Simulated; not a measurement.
# SnTl2As2S6, PBE: a self-consistent calculation at fixed positions

Program: an electronic-structure code (development build), plane waves with its own PAW datasets. The cell is strained, with displaced atoms. It was generated, and needn't be a real material.

## Input

Lengths are in Å, energies in eV and positions fractional. Keys for the starting density, mixing and convergence are left out.

```yaml
crystal:
  lattice:
    - [6.778979, -0.007312, 0.018362]
    - [-3.395822, 5.80906, 0.024078]
    - [0.019692, 0.041187, 7.25725]
  atoms:
    - { symbol: Sn, position: [0.952186, 0.99646, 0.02322] }
    - { symbol: Tl, position: [0.316294, 0.674157, 0.36032] }
    - { symbol: Tl, position: [0.643001, 0.338355, 0.604493] }
    - { symbol: As, position: [0.358668, 0.673114, 0.919068] }
    - { symbol: As, position: [0.654463, 0.396005, 0.09133] }
    - { symbol: S, position: [0.237696, 0.366307, 0.756648] }
    - { symbol: S, position: [0.654469, 0.895513, 0.738445] }
    - { symbol: S, position: [0.108603, 0.77371, 0.733866] }
    - { symbol: S, position: [0.809381, 0.672867, 0.195157] }
    - { symbol: S, position: [0.334091, 0.090304, 0.251406] }
    - { symbol: S, position: [0.88306, 0.182166, 0.250203] }
kpoints:
  mp_grid: { grid: [3, 3, 3], shift: [0.5, 0.5, 0.0] }
magnetization:
  spin_polarized: false
scf:
  occupations: { method: fermi_dirac }
  lower_state_search: "off"
hamiltonian:
  pseudopotentials: { kind: paw }
  xc: pbe
basis:
  ecutwfc: 420
```

## Result

- Free energy: -44035.2065 eV per cell, -4003.2006 eV per atom (its zero depends on the PAW datasets)
- Energy extrapolated to zero smearing: -44035.1883 eV per cell
- Valence electrons: 106
- k-points at the start of the run: 14
- Spin: not polarised

Electrons near each atom are the smooth valence density's integral over a sphere (radii in Å: Sn 1.40, Tl 1.40, As 1.40, S 1.32). The spheres may overlap, only waves up to 11 Å⁻¹ are summed, and the values aren't ionic charges.

| Atom | Electrons |
|---|---|
| Sn 1 | 12.37 |
| Tl 2 | 11.16 |
| Tl 3 | 11.14 |
| As 4 | 14.19 |
| As 5 | 14.63 |
| S 6 | 5.32 |
| S 7 | 5.29 |
| S 8 | 5.10 |
| S 9 | 6.22 |
| S 10 | 5.20 |
| S 11 | 5.30 |

Long-wave Fourier components of the smooth valence density, as the integral over the cell of the density times exp(-iG·r), in electrons:

| h k l | d, Å | Re | Im |
|---|---|---|---|
| 0 0 1 | 7.257 | 20.5 | -3.97 |
| 1 -1 0 | 5.860 | -1.96 | 0.70 |
| 1 0 0 | 5.848 | -11.2 | 2.26 |
| 0 1 0 | 5.805 | -10.1 | 5.58 |
| 1 0 1 | 4.577 | 10.5 | 0.86 |
| 1 -1 -1 | 4.561 | 19.9 | 5.19 |
| 0 1 1 | 4.559 | -1.03 | 3.81 |
| 1 -1 1 | 4.557 | 5.75 | 2.63 |
| 1 0 -1 | 4.531 | -0.43 | 7.44 |
| 0 1 -1 | 4.508 | 7.02 | 6.06 |
| 0 0 2 | 3.628 | 0.23 | -6.18 |
| 2 -1 0 | 3.389 | 36.0 | 11.4 |
| 1 -2 0 | 3.364 | 32.8 | 13.4 |
| 1 1 0 | 3.358 | 38.0 | 0.59 |

This state isn't known to be the ground state.
